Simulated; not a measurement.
# ZnAl2Se4, a composed functional: a self-consistent calculation at fixed positions

Program: an electronic-structure code (development build), plane waves with its own PAW datasets. The cell matches entry 1537366 of the Crystallography Open Database, at 0.984 times its volume per atom.

## Input

Lengths are in Å, energies in eV and positions fractional. Keys for the starting density, mixing and convergence are left out.

```yaml
crystal:
  lattice:
    - [0.0, 5.473208, 0.0]
    - [5.473208, 0.0, 0.0]
    - [2.736604, 2.736604, -5.420495]
  atoms:
    - { symbol: Zn, position: [0.0, 0.0, 0.0] }
    - { symbol: Al, position: [0.75, 0.25, 0.5] }
    - { symbol: Se, position: [0.38, 0.39, 0.74] }
    - { symbol: Se, position: [0.61, 0.12, 0.26] }
    - { symbol: Se, position: [0.88, 0.87, 0.74] }
    - { symbol: Se, position: [0.13, 0.62, 0.26] }
    - { symbol: Al, position: [0.5, 0.5, 0.0] }
kpoints:
  mp_grid: { grid: [2, 2, 2], shift: [0, 0, 0] }
magnetization:
  spin_polarized: false
scf:
  occupations: { method: fermi_dirac }
hamiltonian:
  pseudopotentials: { kind: paw }
  xc:
    exchange: pbe
    correlation: pbe
    exx: { coeff: 0.485, omega: 0.275 }
basis:
  ecutwfc: 420
```

## Result

The hybrid ran on the mesh above. Its free energy and density were then corrected to a 4×4×4 mesh, by adding the change that a PBE run showed between the two meshes.

- Free energy: -26290.5515 eV per cell, -3755.7931 eV per atom (its zero depends on the PAW datasets)
- Valence electrons: 82
- k-points at the start of the run: 4
- Spin: not polarised

Electrons near each atom are the smooth valence density's integral over a sphere (radii in Å: Zn 1.40, Al 1.40, Se 1.40). The spheres may overlap, only waves up to 11 Å⁻¹ are summed, and the values aren't ionic charges.

| Atom | Electrons |
|---|---|
| Zn 1 | 11.38 |
| Al 2 | 2.34 |
| Se 3 | 15.26 |
| Se 4 | 15.26 |
| Se 5 | 15.26 |
| Se 6 | 15.26 |
| Al 7 | 2.35 |

Long-wave Fourier components of the smooth valence density, as its integral over the cell times exp(-iG·r), in electrons:

| h k l | d, Å | Re | Im |
|---|---|---|---|
| 0 0 1 | 5.420 | 6.93 | 0.00 |
| 0 1 0 | 4.886 | 7.53 | -0.19 |
| 0 1 1 | 4.886 | 7.53 | 0.19 |
| 1 0 0 | 4.886 | 7.53 | 0.19 |
| 1 0 1 | 4.886 | 7.53 | -0.19 |
| 1 1 1 | 3.870 | 9.32 | 0.00 |
| 1 -1 0 | 3.870 | 9.32 | 0.00 |
| 1 1 0 | 3.150 | 9.76 | 45.0 |
| 1 1 2 | 3.150 | 9.76 | -45.0 |
| 1 -1 1 | 3.150 | 9.76 | 45.0 |
| 1 -1 -1 | 3.150 | 9.76 | -45.0 |
| 0 1 2 | 3.016 | 9.11 | -1.17 |
| 0 1 -1 | 3.016 | 9.11 | 1.17 |
| 1 0 2 | 3.016 | 9.11 | 1.17 |

This state isn't known to be the ground state.
